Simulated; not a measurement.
# Li2B2H8, PBE: a self-consistent calculation at fixed positions

Program: an electronic-structure code (development build), plane waves with its own PAW datasets. The cell is strained, with displaced atoms. It was generated, and needn't be a real material.

## Input

Lengths are in Å, energies in eV and positions fractional. Keys for the starting density, mixing and convergence are left out.

```yaml
crystal:
  lattice:
    - [2.137367, 3.730656, 0.004549]
    - [-2.163356, 3.745661, 0.013065]
    - [-0.013864, 0.016554, 7.028273]
  atoms:
    - { symbol: Li, position: [0.340808, 0.332432, 0.000569] }
    - { symbol: Li, position: [0.666848, 0.664823, 0.496087] }
    - { symbol: B, position: [0.336438, 0.327837, 0.567078] }
    - { symbol: B, position: [0.675353, 0.656597, 0.080388] }
    - { symbol: H, position: [0.331758, 0.326474, 0.414102] }
    - { symbol: H, position: [0.660396, 0.670992, 0.915439] }
    - { symbol: H, position: [0.19598, 0.205085, 0.625626] }
    - { symbol: H, position: [0.808863, 0.395916, 0.132412] }
    - { symbol: H, position: [0.602753, 0.203516, 0.625484] }
    - { symbol: H, position: [0.810856, 0.787628, 0.123031] }
    - { symbol: H, position: [0.194456, 0.600024, 0.626907] }
    - { symbol: H, position: [0.389502, 0.814004, 0.128578] }
kpoints:
  mp_grid: { grid: [5, 5, 3], shift: [0.0, 0.0, 0.0] }
magnetization:
  spin_polarized: false
scf:
  occupations: { method: fermi_dirac }
  lower_state_search: "off"
hamiltonian:
  pseudopotentials: { kind: paw }
  xc: pbe
basis:
  ecutwfc: 420
```

## Result

- Free energy: -849.2664 eV per cell, -70.7722 eV per atom (its zero depends on the PAW datasets)
- Energy extrapolated to zero smearing: -849.2664 eV per cell
- Valence electrons: 20
- k-points at the start of the run: 38
- Spin: not polarised

Electrons near each atom are the smooth valence density's integral over a sphere (radii in Å: Li 1.40, B 1.15, H 0.66). The spheres may overlap, only waves up to 11 Å⁻¹ are summed, and the values aren't ionic charges.

| Atom | Electrons |
|---|---|
| Li 1 | 2.32 |
| Li 2 | 2.33 |
| B 3 | 4.29 |
| B 4 | 4.25 |
| H 5 | 0.88 |
| H 6 | 0.81 |
| H 7 | 0.89 |
| H 8 | 0.92 |
| H 9 | 0.89 |
| H 10 | 0.92 |
| H 11 | 0.86 |
| H 12 | 0.85 |

Long-wave Fourier components of the smooth valence density, as its integral over the cell times exp(-iG·r), in electrons:

| h k l | d, Å | Re | Im |
|---|---|---|---|
| 0 0 1 | 7.028 | -0.15 | -0.30 |
| 0 1 0 | 3.739 | -5.10 | -0.15 |
| 1 1 0 | 3.738 | -5.05 | -0.03 |
| 1 0 0 | 3.717 | -4.90 | 0.05 |
| 0 0 2 | 3.514 | 6.75 | -6.31 |
| 0 1 1 | 3.309 | 2.03 | 2.22 |
| 1 1 1 | 3.307 | -2.05 | -1.86 |
| 1 1 -1 | 3.294 | 2.26 | -2.08 |
| 0 1 -1 | 3.293 | -2.10 | 1.94 |
| 1 0 -1 | 3.287 | -1.98 | 2.06 |
| 1 0 1 | 3.284 | 2.15 | 2.03 |
| 0 1 2 | 2.568 | -2.68 | 0.54 |
| 1 1 2 | 2.566 | -2.68 | 0.89 |
| 1 0 -2 | 2.555 | -2.76 | -0.52 |

This state isn't known to be the ground state.
